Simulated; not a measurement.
# Ag3Zr3Ge3, r2SCAN: a self-consistent calculation at fixed positions

Program: an electronic-structure code (development build), plane waves with its own PAW datasets. The cell is a known structure type with other elements put in, then strained and with its atoms displaced. It was generated, and needn't be a real material.

## Input

Lengths are in Å, energies in eV and positions fractional. Keys for the starting density, mixing and convergence are left out.

```yaml
crystal:
  lattice:
    - [6.888596, 0.150248, 0.024431]
    - [-3.314179, 6.031371, -0.008669]
    - [0.013689, 0.002295, 4.073322]
  atoms:
    - { symbol: Ag, position: [0.274971, 0.02473, 0.520609] }
    - { symbol: Ag, position: [0.745526, 0.744849, 0.50627] }
    - { symbol: Ag, position: [0.991293, 0.244828, 0.452778] }
    - { symbol: Zr, position: [0.5681, 0.008455, 0.037435] }
    - { symbol: Zr, position: [0.448525, 0.451584, 0.007571] }
    - { symbol: Zr, position: [0.012209, 0.593001, 0.057905] }
    - { symbol: Ge, position: [0.333516, 0.663304, 0.515509] }
    - { symbol: Ge, position: [0.678984, 0.315281, 0.514486] }
    - { symbol: Ge, position: [0.000127, 0.97844, 0.979385] }
kpoints:
  mp_grid: { grid: [3, 3, 5], shift: [0.0, 0.0, 0.5] }
magnetization:
  spin_polarized: false
scf:
  occupations: { method: fermi_dirac }
  lower_state_search: "off"
hamiltonian:
  pseudopotentials: { kind: paw }
  xc: r2scan
basis:
  ecutwfc: 500
```

## Result

- Free energy: -48308.4590 eV per cell, -5367.6066 eV per atom (its zero depends on the PAW datasets)
- Energy extrapolated to zero smearing: -48308.3641 eV per cell
- Valence electrons: 135
- k-points at the start of the run: 23
- Spin: not polarised

Electrons near each atom are the smooth valence density's integral over a sphere (radii in Å: Ag 1.40, Zr 1.40, Ge 1.40). The spheres may overlap, only waves up to 11 Å⁻¹ are summed, and the values aren't ionic charges.

| Atom | Electrons |
|---|---|
| Ag 1 | 18.31 |
| Ag 2 | 18.27 |
| Ag 3 | 18.25 |
| Zr 4 | 9.94 |
| Zr 5 | 9.87 |
| Zr 6 | 9.94 |
| Ge 7 | 13.19 |
| Ge 8 | 13.27 |
| Ge 9 | 13.08 |

Long-wave Fourier components of the smooth valence density, as its integral over the cell times exp(-iG·r), in electrons:

| h k l | d, Å | Re | Im |
|---|---|---|---|
| 1 0 0 | 6.109 | 6.25 | 1.80 |
| 0 1 0 | 6.102 | 9.99 | 0.26 |
| 1 -1 0 | 5.888 | 6.87 | -1.24 |
| 0 0 1 | 4.073 | -32.7 | -3.37 |
| 1 1 0 | 3.570 | 8.59 | -14.6 |
| 2 -1 0 | 3.442 | 8.07 | 15.3 |
| 1 -2 0 | 3.438 | 8.46 | -23.7 |
| 1 0 1 | 3.399 | 5.16 | -5.82 |
| 0 1 1 | 3.389 | -2.14 | 7.46 |
| 0 1 -1 | 3.386 | 4.48 | 1.90 |
| 1 0 -1 | 3.379 | 1.53 | 3.26 |
| 1 -1 1 | 3.358 | 8.90 | 1.44 |
| 1 -1 -1 | 3.341 | -1.42 | -6.70 |
| 2 0 0 | 3.055 | 1.14 | 3.63 |

This state isn't known to be the ground state.
